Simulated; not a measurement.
# Pb4B8Ni11W, a composed functional: a self-consistent calculation at fixed positions

Program: an electronic-structure code (development build), plane waves with its own PAW datasets. The cell is a crystal's, with a point defect. It was generated, and needn't be a real material.

## Input

Lengths are in Å, energies in eV and positions fractional. Keys for the starting density, mixing and convergence are left out.

```yaml
crystal:
  lattice:
    - [2.826305, 4.82749, -6.266592]
    - [-2.773865, 4.793178, 3.130122]
    - [5.593227, 0.027595, 3.128034]
  atoms:
    - { symbol: Pb, position: [0.997085, 0.999467, 0.988907] }
    - { symbol: Pb, position: [0.493146, 0.486551, 0.48537] }
    - { symbol: Pb, position: [0.256006, 0.751916, 0.726822] }
    - { symbol: Pb, position: [0.750049, 0.238544, 0.237798] }
    - { symbol: B, position: [0.006987, 0.65738, 0.342731] }
    - { symbol: B, position: [0.507873, 0.166453, 0.841463] }
    - { symbol: B, position: [0.242689, 0.413812, 0.085477] }
    - { symbol: B, position: [0.750486, 0.920307, 0.582788] }
    - { symbol: B, position: [0.252356, 0.091991, 0.422131] }
    - { symbol: B, position: [0.746386, 0.596077, 0.908221] }
    - { symbol: B, position: [0.493671, 0.843893, 0.155908] }
    - { symbol: B, position: [0.996373, 0.329087, 0.667665] }
    - { symbol: Ni, position: [0.240301, 0.745588, 0.258516], spin: 2.0 }
    - { symbol: Ni, position: [0.000454, 0.990128, 0.493056], spin: 2.0 }
    - { symbol: Ni, position: [0.748261, 0.25174, 0.734005], spin: 2.0 }
    - { symbol: Ni, position: [0.496013, 0.484628, 0.01006], spin: 2.0 }
    - { symbol: Ni, position: [0.11321, 0.380175, 0.381943], spin: 2.0 }
    - { symbol: Ni, position: [0.615726, 0.87036, 0.877886], spin: 2.0 }
    - { symbol: Ni, position: [0.379375, 0.127215, 0.114862], spin: 2.0 }
    - { symbol: Ni, position: [0.870384, 0.629383, 0.647502], spin: 2.0 }
    - { symbol: Ni, position: [0.999427, 0.503437, 0.000643], spin: 2.0 }
    - { symbol: Ni, position: [0.488467, 0.987186, 0.485552], spin: 2.0 }
    - { symbol: Ni, position: [0.258305, 0.260285, 0.767686], spin: 2.0 }
    - { symbol: W, position: [0.73823, 0.752282, 0.247951], spin: 1.0 }
kpoints:
  mp_grid: { grid: [2, 3, 3], shift: [0.5, 0.5, 0.0] }
magnetization:
  spin_polarized: true
scf:
  occupations: { method: fermi_dirac }
hamiltonian:
  pseudopotentials: { kind: paw }
  xc: { exchange: { pbe: 0.12, slater: 0.88 }, correlation: pbe }
basis:
  ecutwfc: 420
```

## Result

- Free energy: -120767.4687 eV per cell, -5031.9779 eV per atom (its zero depends on the PAW datasets)
- Energy extrapolated to zero smearing: -120767.1872 eV per cell
- Valence electrons: 292
- k-points at the start of the run: 9
- Spin: collinear, with every site's spin moment under 0.01 μB

Electrons near each atom are the smooth valence density's integral over a sphere (radii in Å: Pb 1.40, B 1.15, Ni 1.38, W 1.40). The spheres may overlap, only waves up to 11 Å⁻¹ are summed, and the values aren't ionic charges.

| Atom | Electrons |
|---|---|
| Pb 1 | 11.96 |
| Pb 2 | 11.98 |
| Pb 3 | 11.95 |
| Pb 4 | 11.99 |
| B 5 | 2.62 |
| B 6 | 2.54 |
| B 7 | 2.54 |
| B 8 | 2.62 |
| B 9 | 2.48 |
| B 10 | 2.68 |
| B 11 | 2.69 |
| B 12 | 2.50 |
| Ni 13 | 17.61 |
| Ni 14 | 17.62 |
| Ni 15 | 17.60 |
| Ni 16 | 17.67 |
| Ni 17 | 17.66 |
| Ni 18 | 17.71 |
| Ni 19 | 17.70 |
| Ni 20 | 17.70 |
| Ni 21 | 17.56 |
| Ni 22 | 17.58 |
| Ni 23 | 17.60 |
| W 24 | 12.38 |

Long-wave Fourier components of the smooth valence density, as its integral over the cell times exp(-iG·r), in electrons:

| h k l | d, Å | Re | Im |
|---|---|---|---|
| 1 0 0 | 8.346 | -1.88 | -5.61 |
| 0 0 1 | 6.328 | 0.95 | 3.85 |
| 0 1 0 | 6.275 | -0.94 | -3.94 |
| 1 -1 0 | 5.251 | -7.07 | -1.19 |
| 1 0 -1 | 5.249 | 3.53 | -0.17 |
| 1 0 1 | 4.858 | -36.4 | 3.42 |
| 0 1 -1 | 4.814 | -23.8 | -3.26 |
| 1 1 0 | 4.809 | -24.9 | 3.89 |
| 1 -1 1 | 4.186 | 7.58 | 4.85 |
| 2 0 0 | 4.173 | 9.74 | 2.81 |
| 0 1 1 | 4.167 | -6.37 | -6.06 |
| 1 1 -1 | 4.154 | -8.58 | 10.8 |
| 1 -1 -1 | 3.909 | 2.30 | -9.68 |
| 2 -1 0 | 3.631 | -2.82 | -2.99 |

This state isn't known to be the ground state.
